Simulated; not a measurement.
# ErB6, LDA: a self-consistent calculation at fixed positions

Program: an electronic-structure code (development build), plane waves with its own PAW datasets. The cell is a known structure type with other elements put in, then strained and with its atoms displaced. It was generated, and needn't be a real material.

## Input

Lengths are in Å, energies in eV and positions fractional. Keys for the starting density, mixing and convergence are left out.

```yaml
crystal:
  lattice:
    - [4.054743, -0.015387, -0.001541]
    - [-0.015387, 4.032378, -0.056327]
    - [-0.001541, -0.056327, 4.070137]
  atoms:
    - { symbol: Er, position: [0.024939, 0.008887, 0.012207] }
    - { symbol: B, position: [0.164195, 0.520851, 0.503161] }
    - { symbol: B, position: [0.476988, 0.184641, 0.482823] }
    - { symbol: B, position: [0.811699, 0.523013, 0.486179] }
    - { symbol: B, position: [0.486158, 0.840467, 0.518935] }
    - { symbol: B, position: [0.501187, 0.510629, 0.162117] }
    - { symbol: B, position: [0.491321, 0.502054, 0.794753] }
kpoints:
  mp_grid: { grid: [5, 5, 5], shift: [0.0, 0.0, 0.0] }
magnetization:
  spin_polarized: false
scf:
  occupations: { method: fermi_dirac }
  lower_state_search: "off"
hamiltonian:
  pseudopotentials: { kind: paw }
  xc: lda
basis:
  ecutwfc: 420
```

## Result

- Free energy: -12761.4074 eV per cell, -1823.0582 eV per atom (its zero depends on the PAW datasets)
- Energy extrapolated to zero smearing: -12761.1488 eV per cell
- Valence electrons: 40
- k-points at the start of the run: 63
- Spin: not polarised

Electrons near each atom are the smooth valence density's integral over a sphere (radii in Å: Er 1.40, B 1.15). The spheres may overlap, only waves up to 11 Å⁻¹ are summed, and the values aren't ionic charges.

| Atom | Electrons |
|---|---|
| Er 1 | 20.00 |
| B 2 | 3.63 |
| B 3 | 3.66 |
| B 4 | 3.62 |
| B 5 | 3.67 |
| B 6 | 3.43 |
| B 7 | 3.68 |

Long-wave Fourier components of the smooth valence density, as its integral over the cell times exp(-iG·r), in electrons:

| h k l | d, Å | Re | Im |
|---|---|---|---|
| 0 0 1 | 4.069 | 10.7 | -1.20 |
| 1 0 0 | 4.055 | 10.7 | -3.11 |
| 0 1 0 | 4.031 | 11.0 | -0.39 |
| 0 1 -1 | 2.904 | 14.7 | 0.15 |
| 1 0 -1 | 2.873 | 14.2 | -0.69 |
| 1 0 1 | 2.871 | 14.3 | -3.32 |
| 1 -1 0 | 2.870 | 14.3 | -1.81 |
| 1 1 0 | 2.848 | 13.7 | -2.99 |
| 0 1 1 | 2.825 | 13.9 | -2.13 |
| 1 -1 1 | 2.367 | 14.2 | -1.64 |
| 1 1 -1 | 2.356 | 14.7 | -1.87 |
| 1 -1 -1 | 2.324 | 14.7 | 0.00 |
| 1 1 1 | 2.311 | 13.9 | -3.27 |
| 0 0 2 | 2.034 | 12.0 | -1.74 |

This state isn't known to be the ground state.
